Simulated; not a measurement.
# Ga2SiMn3Dy3, PBE: a self-consistent calculation at fixed positions

Program: an electronic-structure code (development build), plane waves with its own PAW datasets. The cell is disordered. It was generated, and needn't be a real material.

## Input

Lengths are in Å, energies in eV and positions fractional. Keys for the starting density, mixing and convergence are left out.

```yaml
crystal:
  lattice:
    - [5.895451, -0.256553, -0.125553]
    - [-0.623893, 5.250045, 0.4156]
    - [-0.319571, 0.330945, 6.553327]
  atoms:
    - { symbol: Ga, position: [0.015369, 0.451294, 0.517696] }
    - { symbol: Ga, position: [0.272726, 0.292359, 0.872936] }
    - { symbol: Si, position: [0.758695, 0.732787, 0.559363] }
    - { symbol: Mn, position: [0.706399, 0.129178, 0.7002] }
    - { symbol: Mn, position: [0.362128, 0.745392, 0.652601] }
    - { symbol: Mn, position: [0.694574, 0.5147, 0.918398] }
    - { symbol: Dy, position: [0.357719, 0.226465, 0.35942] }
    - { symbol: Dy, position: [0.186957, 0.723119, 0.06816] }
    - { symbol: Dy, position: [0.733658, 0.969186, 0.150529] }
kpoints:
  mp_grid: { grid: [3, 4, 3], shift: [0.0, 0.5, 0.5] }
magnetization:
  spin_polarized: false
scf:
  occupations: { method: fermi_dirac }
  lower_state_search: "off"
hamiltonian:
  pseudopotentials: { kind: paw }
  xc: pbe
basis:
  ecutwfc: 420
```

## Result

- Free energy: -51699.9764 eV per cell, -5744.4418 eV per atom (its zero depends on the PAW datasets)
- Energy extrapolated to zero smearing: -51698.7384 eV per cell
- Valence electrons: 135
- k-points at the start of the run: 18
- Spin: not polarised

Electrons near each atom are the smooth valence density's integral over a sphere (radii in Å: Ga 1.40, Si 1.40, Mn 1.40, Dy 1.40). The spheres may overlap, only waves up to 11 Å⁻¹ are summed, and the values aren't ionic charges.

| Atom | Electrons |
|---|---|
| Ga 1 | 12.18 |
| Ga 2 | 11.97 |
| Si 3 | 3.36 |
| Mn 4 | 14.31 |
| Mn 5 | 14.35 |
| Mn 6 | 14.28 |
| Dy 7 | 17.93 |
| Dy 8 | 17.95 |
| Dy 9 | 17.95 |

Long-wave Fourier components of the smooth valence density, as its integral over the cell times exp(-iG·r), in electrons:

| h k l | d, Å | Re | Im |
|---|---|---|---|
| 0 0 1 | 6.502 | 8.72 | 6.63 |
| 1 0 0 | 5.816 | -12.9 | -6.51 |
| 0 1 0 | 5.193 | -2.47 | -3.69 |
| 1 0 -1 | 4.450 | 6.22 | 12.7 |
| 0 1 1 | 4.328 | 1.97 | 1.60 |
| 1 0 1 | 4.228 | -4.26 | 1.79 |
| 1 -1 0 | 4.210 | -15.0 | 8.61 |
| 0 1 -1 | 3.832 | -1.54 | 28.9 |
| 1 -1 -1 | 3.779 | 14.5 | 4.50 |
| 1 1 0 | 3.607 | -7.25 | 21.7 |
| 1 -1 1 | 3.331 | 3.59 | -15.8 |
| 0 0 2 | 3.251 | 5.22 | -10.4 |
| 1 1 1 | 3.229 | 33.2 | 19.5 |
| 1 1 -1 | 3.084 | -2.41 | -7.00 |

This state isn't known to be the ground state.
